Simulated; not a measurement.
# SbBa2O6Nd, a composed functional: a self-consistent calculation at fixed positions

Program: an electronic-structure code (development build), plane waves with its own PAW datasets. The cell is strained, with displaced atoms. It was generated, and needn't be a real material.

## Input

Lengths are in Å, energies in eV and positions fractional. Keys for the starting density, mixing and convergence are left out.

```yaml
crystal:
  lattice:
    - [-0.076387, 4.09941, 4.160699]
    - [4.141119, -0.062978, 4.14729]
    - [4.213523, 4.158406, -0.135383]
  atoms:
    - { symbol: Sb, position: [0.972809, 0.01185, 0.9953] }
    - { symbol: Ba, position: [0.229957, 0.254859, 0.267664] }
    - { symbol: Ba, position: [0.751258, 0.762542, 0.729028] }
    - { symbol: O, position: [0.788419, 0.219396, 0.242979] }
    - { symbol: O, position: [0.22523, 0.795585, 0.228128] }
    - { symbol: O, position: [0.204111, 0.752853, 0.747207] }
    - { symbol: O, position: [0.780192, 0.187963, 0.772428] }
    - { symbol: O, position: [0.249819, 0.219766, 0.761804] }
    - { symbol: O, position: [0.771885, 0.775757, 0.231746] }
    - { symbol: Nd, position: [0.506262, 0.514641, 0.512679] }
kpoints:
  mp_grid: { grid: [4, 4, 4], shift: [0.0, 0.5, 0.5] }
magnetization:
  spin_polarized: false
scf:
  occupations: { method: fermi_dirac }
  lower_state_search: "off"
hamiltonian:
  pseudopotentials: { kind: paw }
  xc: { exchange: { rpbe: 0.88, pbe: 0.12 }, correlation: pbe }
basis:
  ecutwfc: 420
```

## Result

- Free energy: -29168.1862 eV per cell, -2916.8186 eV per atom (its zero depends on the PAW datasets)
- Energy extrapolated to zero smearing: -29167.8673 eV per cell
- Valence electrons: 85
- k-points at the start of the run: 32
- Spin: not polarised

Electrons near each atom are the smooth valence density's integral over a sphere (radii in Å: Sb 1.40, Ba 1.40, O 0.95, Nd 1.40). The spheres may overlap, only waves up to 11 Å⁻¹ are summed, and the values aren't ionic charges.

| Atom | Electrons |
|---|---|
| Sb 1 | 14.59 |
| Ba 2 | 7.39 |
| Ba 3 | 7.41 |
| O 4 | 5.76 |
| O 5 | 5.70 |
| O 6 | 5.77 |
| O 7 | 5.93 |
| O 8 | 5.69 |
| O 9 | 5.84 |
| Nd 10 | 11.95 |

Long-wave Fourier components of the smooth valence density, as its integral over the cell times exp(-iG·r), in electrons:

| h k l | d, Å | Re | Im |
|---|---|---|---|
| 0 0 1 | 4.950 | 2.71 | 1.10 |
| 1 0 0 | 4.858 | 7.77 | 2.32 |
| 0 1 0 | 4.840 | 8.60 | 0.39 |
| 1 1 1 | 4.743 | 1.80 | 3.10 |
| 1 1 0 | 4.218 | 19.5 | 1.86 |
| 0 1 1 | 4.213 | 19.4 | -1.93 |
| 1 0 1 | 4.159 | 19.5 | 0.52 |
| 1 0 -1 | 3.035 | 13.6 | 2.57 |
| 0 1 -1 | 3.006 | 14.3 | -1.31 |
| 1 -1 0 | 2.962 | 14.2 | 3.56 |
| 1 1 2 | 2.957 | 12.5 | -2.33 |
| 1 2 1 | 2.930 | 12.4 | -2.91 |
| 2 1 1 | 2.919 | 11.4 | 3.47 |
| 1 1 -1 | 2.586 | 4.49 | 1.14 |

This state isn't known to be the ground state.
